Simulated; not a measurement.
# BrLaO4Bi2, r2SCAN: a self-consistent calculation at fixed positions

Program: an electronic-structure code (development build), plane waves with its own PAW datasets. The cell is a known structure type with other elements put in, at an estimated volume, with no exact symmetry. It was generated, and needn't be a real material.

## Input

Lengths are in Å, energies in eV and positions fractional. Keys for the starting density, mixing and convergence are left out.

```yaml
crystal:
  lattice:
    - [3.76281952, -0.01965441, 0.13416848]
    - [-0.01965441, 3.81805658, -0.03584429]
    - [0.31717727, -0.08473672, 9.35376605]
  atoms:
    - { symbol: Br, position: [0.981653, 0.011241, 0.492528] }
    - { symbol: La, position: [0.016291, 0.984412, 0.998641] }
    - { symbol: O, position: [0.502942, 0.978658, 0.857819] }
    - { symbol: O, position: [0.027915, 0.499936, 0.849822] }
    - { symbol: O, position: [0.47964, 0.990859, 0.144529] }
    - { symbol: O, position: [0.024975, 0.524904, 0.140116] }
    - { symbol: Bi, position: [0.527364, 0.504892, 0.729747] }
    - { symbol: Bi, position: [0.475902, 0.502348, 0.264332] }
kpoints:
  mp_grid: { grid: [5, 5, 2], shift: [0.5, 0.0, 0.0] }
magnetization:
  spin_polarized: false
scf:
  occupations: { method: gaussian, width: 0.0103 }
  lower_state_search: "off"
hamiltonian:
  pseudopotentials: { kind: paw }
  xc: r2scan
basis:
  ecutwfc: 500
```

## Result

- Free energy: -36158.6488 eV per cell, -4519.8311 eV per atom (its zero depends on the PAW datasets)
- Energy extrapolated to zero smearing: -36158.6488 eV per cell
- Valence electrons: 72
- k-points at the start of the run: 26
- Spin: not polarised

Electrons near each atom are the smooth valence density's integral over a sphere (radii in Å: Br 1.40, La 1.40, O 0.95, Bi 1.40). The spheres may overlap, only waves up to 11 Å⁻¹ are summed, and the values aren't ionic charges.

| Atom | Electrons |
|---|---|
| Br 1 | 6.12 |
| La 2 | 8.64 |
| O 3 | 5.81 |
| O 4 | 5.81 |
| O 5 | 5.81 |
| O 6 | 5.82 |
| Bi 7 | 12.78 |
| Bi 8 | 12.78 |

Long-wave Fourier components of the smooth valence density, as its integral over the cell times exp(-iG·r), in electrons:

| h k l | d, Å | Re | Im |
|---|---|---|---|
| 0 0 1 | 9.335 | 14.8 | -0.11 |
| 0 0 2 | 4.668 | -14.7 | -0.34 |
| 0 1 0 | 3.817 | -9.34 | 2.46 |
| 1 0 0 | 3.756 | -9.18 | -2.13 |
| 1 0 1 | 3.571 | 0.13 | -2.27 |
| 0 1 -1 | 3.556 | 3.61 | 2.24 |
| 0 1 1 | 3.511 | 3.90 | 1.40 |
| 1 0 -1 | 3.404 | 6.64 | -2.48 |
| 0 0 3 | 3.112 | -10.4 | -0.65 |
| 1 0 2 | 3.031 | 22.2 | 0.94 |
| 0 1 -2 | 2.981 | 21.9 | -1.45 |
| 0 1 2 | 2.929 | 22.2 | 0.51 |
| 1 0 -2 | 2.832 | 20.4 | -0.35 |
| 1 -1 0 | 2.690 | 2.48 | 0.99 |

This state isn't known to be the ground state.
